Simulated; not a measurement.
# C2Cl2O4Bi2, PBE: a self-consistent calculation at fixed positions

Program: an electronic-structure code (development build), plane waves with its own PAW datasets. The cell is a known structure type with other elements put in, then strained and with its atoms displaced. It was generated, and needn't be a real material.

## Input

Lengths are in Å, energies in eV and positions fractional. Keys for the starting density, mixing and convergence are left out.

```yaml
crystal:
  lattice:
    - [2.989833, 2.954734, -0.001563]
    - [2.991603, -2.956525, 0.001717]
    - [0.864699, 0.004983, -9.445056]
  atoms:
    - { symbol: C, position: [0.626843, 0.393641, 0.49867] }
    - { symbol: C, position: [0.384776, 0.659178, 0.518246] }
    - { symbol: Cl, position: [0.282086, 0.303997, 0.879965] }
    - { symbol: Cl, position: [0.759447, 0.718844, 0.130902] }
    - { symbol: O, position: [0.809934, 0.373463, 0.594484] }
    - { symbol: O, position: [0.703435, 0.212152, 0.400994] }
    - { symbol: O, position: [0.2103, 0.619318, 0.382167] }
    - { symbol: O, position: [0.295317, 0.772635, 0.623966] }
    - { symbol: Bi, position: [0.795957, 0.785764, 0.772462] }
    - { symbol: Bi, position: [0.266083, 0.236701, 0.213737] }
kpoints:
  mp_grid: { grid: [4, 4, 2], shift: [0.5, 0.5, 0.0] }
magnetization:
  spin_polarized: false
scf:
  occupations: { method: fermi_dirac, width: 0.0713 }
  lower_state_search: "off"
hamiltonian:
  pseudopotentials: { kind: paw }
  xc: pbe
basis:
  ecutwfc: 420
```

## Result

- Free energy: -29719.6213 eV per cell, -2971.9621 eV per atom (its zero depends on the PAW datasets)
- Energy extrapolated to zero smearing: -29719.5783 eV per cell
- Valence electrons: 76
- k-points at the start of the run: 16
- Spin: not polarised

Electrons near each atom are the smooth valence density's integral over a sphere (radii in Å: C 1.06, Cl 1.28, O 0.95, Bi 1.40). The spheres may overlap, only waves up to 11 Å⁻¹ are summed, and the values aren't ionic charges.

| Atom | Electrons |
|---|---|
| C 1 | 5.79 |
| C 2 | 5.23 |
| Cl 3 | 6.15 |
| Cl 4 | 6.16 |
| O 5 | 5.99 |
| O 6 | 5.91 |
| O 7 | 5.62 |
| O 8 | 6.07 |
| Bi 9 | 12.50 |
| Bi 10 | 12.46 |

Long-wave Fourier components of the smooth valence density, as its integral over the cell times exp(-iG·r), in electrons:

| h k l | d, Å | Re | Im |
|---|---|---|---|
| 0 0 1 | 9.445 | -11.2 | 0.28 |
| 0 0 2 | 4.723 | -10.3 | -2.17 |
| 0 1 0 | 4.197 | -8.69 | 0.49 |
| 1 0 0 | 4.194 | -2.62 | -0.21 |
| 1 0 1 | 3.929 | -8.52 | 0.76 |
| 0 1 1 | 3.929 | -8.32 | 0.48 |
| 0 1 -1 | 3.748 | 20.7 | -1.70 |
| 1 0 -1 | 3.744 | 14.5 | -4.57 |
| 1 0 2 | 3.242 | -3.43 | 1.97 |
| 0 1 2 | 3.241 | -2.26 | -2.80 |
| 0 0 3 | 3.148 | -9.87 | -0.19 |
| 0 1 -2 | 3.043 | -10.4 | -2.57 |
| 1 0 -2 | 3.039 | -5.20 | 1.88 |
| 1 1 0 | 2.978 | -5.04 | 4.65 |

This state isn't known to be the ground state.
